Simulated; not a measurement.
# Sb2Cl10, PBE: a self-consistent calculation at fixed positions

Program: an electronic-structure code (development build), plane waves with its own PAW datasets. The cell is a slab in vacuum. It was generated, and needn't be a real material.

## Input

Lengths are in Å, energies in eV and positions fractional. Keys for the starting density, mixing and convergence are left out.

```yaml
crystal:
  lattice:
    - [8.344114, 0.0, 0.0]
    - [0.095868, -7.302819, 0.0]
    - [0.0, 0.0, 21.39956139]
  atoms:
    - { symbol: Sb, position: [0.76846, 0.252376, 0.3972044] }
    - { symbol: Sb, position: [0.258693, 0.297551, 0.6027956] }
    - { symbol: Cl, position: [0.76498, 0.520007, 0.45662952] }
    - { symbol: Cl, position: [0.23173, 0.550299, 0.53870196] }
    - { symbol: Cl, position: [0.7766, 0.79152, 0.58144936] }
    - { symbol: Cl, position: [0.274484, 0.005323, 0.54726136] }
    - { symbol: Cl, position: [0.783126, 0.000417, 0.44318017] }
    - { symbol: Cl, position: [0.211633, 0.729531, 0.41150491] }
    - { symbol: Cl, position: [0.454749, 0.236941, 0.40260363] }
    - { symbol: Cl, position: [0.009312, 0.272066, 0.60176907] }
    - { symbol: Cl, position: [0.046793, 0.25423, 0.40067546] }
    - { symbol: Cl, position: [0.57884, 0.34829, 0.59407766] }
kpoints:
  mp_grid: { grid: [2, 3, 1], shift: [0.5, 0.5, 0.0] }
magnetization:
  spin_polarized: false
scf:
  occupations: { method: cold, width: 0.0532 }
  lower_state_search: "off"
hamiltonian:
  pseudopotentials: { kind: paw }
  xc: pbe
efield:
  axis: 3
  dipole_correction: true
basis:
  ecutwfc: 420
```

## Result

- Free energy: -23764.7186 eV per cell, -1980.3932 eV per atom (its zero depends on the PAW datasets)
- Energy extrapolated to zero smearing: -23764.7263 eV per cell
- Valence electrons: 100
- k-points at the start of the run: 3
- Spin: not polarised

Electrons near each atom are the smooth valence density's integral over a sphere (radii in Å: Sb 1.40, Cl 1.28). The spheres may overlap, only waves up to 11 Å⁻¹ are summed, and the values aren't ionic charges.

| Atom | Electrons |
|---|---|
| Sb 1 | 13.33 |
| Sb 2 | 13.26 |
| Cl 3 | 6.15 |
| Cl 4 | 6.17 |
| Cl 5 | 5.92 |
| Cl 6 | 6.11 |
| Cl 7 | 6.35 |
| Cl 8 | 5.92 |
| Cl 9 | 6.06 |
| Cl 10 | 6.37 |
| Cl 11 | 6.19 |
| Cl 12 | 6.03 |

Long-wave Fourier components of the smooth valence density, as the integral over the cell of the density times exp(-iG·r), in electrons:

| h k l | d, Å | Re | Im |
|---|---|---|---|
| 0 0 1 | 21.400 | -84.5 | -0.89 |
| 0 0 2 | 10.700 | 45.1 | 1.28 |
| 1 0 0 | 8.343 | 5.66 | -1.06 |
| 1 0 1 | 7.774 | 8.31 | -0.93 |
| 1 0 -1 | 7.774 | -17.6 | 2.61 |
| 0 1 0 | 7.303 | -7.02 | -34.5 |
| 0 0 3 | 7.133 | 0.93 | -0.94 |
| 0 1 1 | 6.912 | 4.80 | 22.7 |
| 0 1 -1 | 6.912 | 6.72 | 30.2 |
| 1 0 2 | 6.580 | -19.3 | 2.71 |
| 1 0 -2 | 6.580 | 23.6 | -3.40 |
| 0 1 2 | 6.032 | -0.97 | -0.84 |
| 0 1 -2 | 6.032 | -4.29 | -12.3 |
| 1 1 0 | 5.531 | 0.99 | 3.95 |

This state isn't known to be the ground state.
